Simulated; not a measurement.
# K3Pb2Cd2, PBE: a self-consistent calculation at fixed positions

Program: an electronic-structure code (development build), plane waves with its own PAW datasets. The cell is a crystal's, with a point defect. It was generated, and needn't be a real material.

## Input

Lengths are in Å, energies in eV and positions fractional. Keys for the starting density, mixing and convergence are left out.

```yaml
crystal:
  lattice:
    - [-6.43619, 0.058766, -0.075917]
    - [0.103529, -4.429123, 5.437511]
    - [0.025254, 4.430933, 5.438932]
  atoms:
    - { symbol: K, position: [0.780092, 0.320169, 0.009713] }
    - { symbol: K, position: [0.726141, 0.948481, 0.703717] }
    - { symbol: K, position: [0.245389, 0.653685, 0.972735] }
    - { symbol: Pb, position: [0.750365, 0.789734, 0.220168] }
    - { symbol: Pb, position: [0.217952, 0.273003, 0.769019] }
    - { symbol: Cd, position: [0.021274, 0.478423, 0.496381] }
    - { symbol: Cd, position: [0.536424, 0.48855, 0.474129] }
kpoints:
  mp_grid: { grid: [3, 3, 3], shift: [0.0, 0.5, 0.0] }
magnetization:
  spin_polarized: false
scf:
  occupations: { method: cold, width: 0.0306 }
  lower_state_search: "off"
hamiltonian:
  pseudopotentials: { kind: paw }
  xc: pbe
basis:
  ecutwfc: 420
```

## Result

- Free energy: -44934.4982 eV per cell, -6419.2140 eV per atom (its zero depends on the PAW datasets)
- Energy extrapolated to zero smearing: -44934.4977 eV per cell
- Valence electrons: 95
- k-points at the start of the run: 14
- Spin: not polarised

Electrons near each atom are the smooth valence density's integral over a sphere (radii in Å: K 1.40, Pb 1.40, Cd 1.40). The spheres may overlap, only waves up to 11 Å⁻¹ are summed, and the values aren't ionic charges.

| Atom | Electrons |
|---|---|
| K 1 | 7.83 |
| K 2 | 7.81 |
| K 3 | 7.83 |
| Pb 4 | 12.04 |
| Pb 5 | 12.15 |
| Cd 6 | 18.79 |
| Cd 7 | 18.69 |

Long-wave Fourier components of the smooth valence density, as its integral over the cell times exp(-iG·r), in electrons:

| h k l | d, Å | Re | Im |
|---|---|---|---|
| 0 0 1 | 6.870 | -19.6 | 4.92 |
| 0 1 0 | 6.866 | -35.6 | -2.23 |
| 1 0 0 | 6.434 | 3.28 | 9.23 |
| 0 1 1 | 5.437 | 44.0 | 7.78 |
| 1 -1 0 | 4.764 | 9.30 | 14.3 |
| 1 0 -1 | 4.699 | -15.0 | -6.04 |
| 1 0 1 | 4.694 | 18.0 | 0.65 |
| 1 1 0 | 4.629 | -13.2 | 5.30 |
| 0 1 -1 | 4.429 | 7.90 | -1.65 |
| 1 -1 -1 | 4.202 | -0.08 | 3.11 |
| 1 1 1 | 4.105 | 4.57 | -3.51 |
| 1 -1 1 | 3.679 | -15.7 | -0.49 |
| 1 1 -1 | 3.618 | 11.3 | 5.69 |
| 0 0 2 | 3.435 | 18.5 | 2.36 |

This state isn't known to be the ground state.
